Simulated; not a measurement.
# Ge2Zn2Cl4, a composed functional: a self-consistent calculation at fixed positions

Program: an electronic-structure code (development build), plane waves with its own PAW datasets. The cell is a known structure type with other elements put in, at an estimated volume. It was generated, and needn't be a real material.

## Input

Lengths are in Å, energies in eV and positions fractional. Keys for the starting density, mixing and convergence are left out.

```yaml
crystal:
  lattice:
    - [4.837519, 3.90477, 0.0]
    - [4.837519, -3.90477, 0.0]
    - [0.0, 0.0, -5.789109]
  atoms:
    - { symbol: Ge, position: [0.76858, 0.23142, 0.75] }
    - { symbol: Ge, position: [0.23142, 0.76858, 0.25] }
    - { symbol: Zn, position: [0.5, 0.5, 0.0] }
    - { symbol: Zn, position: [0.5, 0.5, 0.5] }
    - { symbol: Cl, position: [0.31534, 0.03424, 0.75] }
    - { symbol: Cl, position: [0.68466, 0.96576, 0.25] }
    - { symbol: Cl, position: [0.03424, 0.31534, 0.25] }
    - { symbol: Cl, position: [0.96576, 0.68466, 0.75] }
kpoints:
  mp_grid: { grid: [3, 3, 3], shift: [0.0, 0.0, 0.0] }
magnetization:
  spin_polarized: false
scf:
  occupations: { method: tetrahedron }
  lower_state_search: "off"
hamiltonian:
  pseudopotentials: { kind: paw }
  xc:
    exchange: { pbe: { weight: 1.0, kappa: 0.582, mu: 0.2195 } }
    correlation: { pbe: { weight: 1.0, beta: 0.0488 } }
basis:
  ecutwfc: 420
```

## Result

- Free energy: -19549.2298 eV per cell, -2443.6537 eV per atom (its zero depends on the PAW datasets)
- Valence electrons: 80
- k-points at the start of the run: 8
- Spin: not polarised

Electrons near each atom are the smooth valence density's integral over a sphere (radii in Å: Ge 1.40, Zn 1.40, Cl 1.28). The spheres may overlap, only waves up to 11 Å⁻¹ are summed, and the values aren't ionic charges.

| Atom | Electrons |
|---|---|
| Ge 1 | 12.26 |
| Ge 2 | 12.26 |
| Zn 3 | 10.99 |
| Zn 4 | 10.99 |
| Cl 5 | 6.03 |
| Cl 6 | 6.03 |
| Cl 7 | 6.03 |
| Cl 8 | 6.03 |

Long-wave Fourier components of the smooth valence density, as its integral over the cell times exp(-iG·r), in electrons:

| h k l | d, Å | Re | Im |
|---|---|---|---|
| 0 1 0 | 6.077 | -11.6 | 0.00 |
| 1 0 0 | 6.077 | -11.6 | 0.00 |
| 1 1 0 | 4.838 | 30.6 | 0.00 |
| 0 1 1 | 4.192 | 14.9 | 0.00 |
| 0 1 -1 | 4.192 | -14.9 | 0.00 |
| 1 0 1 | 4.192 | -14.9 | 0.00 |
| 1 0 -1 | 4.192 | 14.9 | 0.00 |
| 1 -1 0 | 3.905 | -5.61 | 0.00 |
| 1 -1 1 | 3.237 | 10.7 | 0.00 |
| 1 -1 -1 | 3.237 | -10.7 | 0.00 |
| 0 2 0 | 3.038 | -0.08 | 0.00 |
| 2 0 0 | 3.038 | -0.08 | 0.00 |
| 1 2 0 | 2.981 | -23.4 | 0.00 |
| 2 1 0 | 2.981 | -23.4 | 0.00 |

This state isn't known to be the ground state.
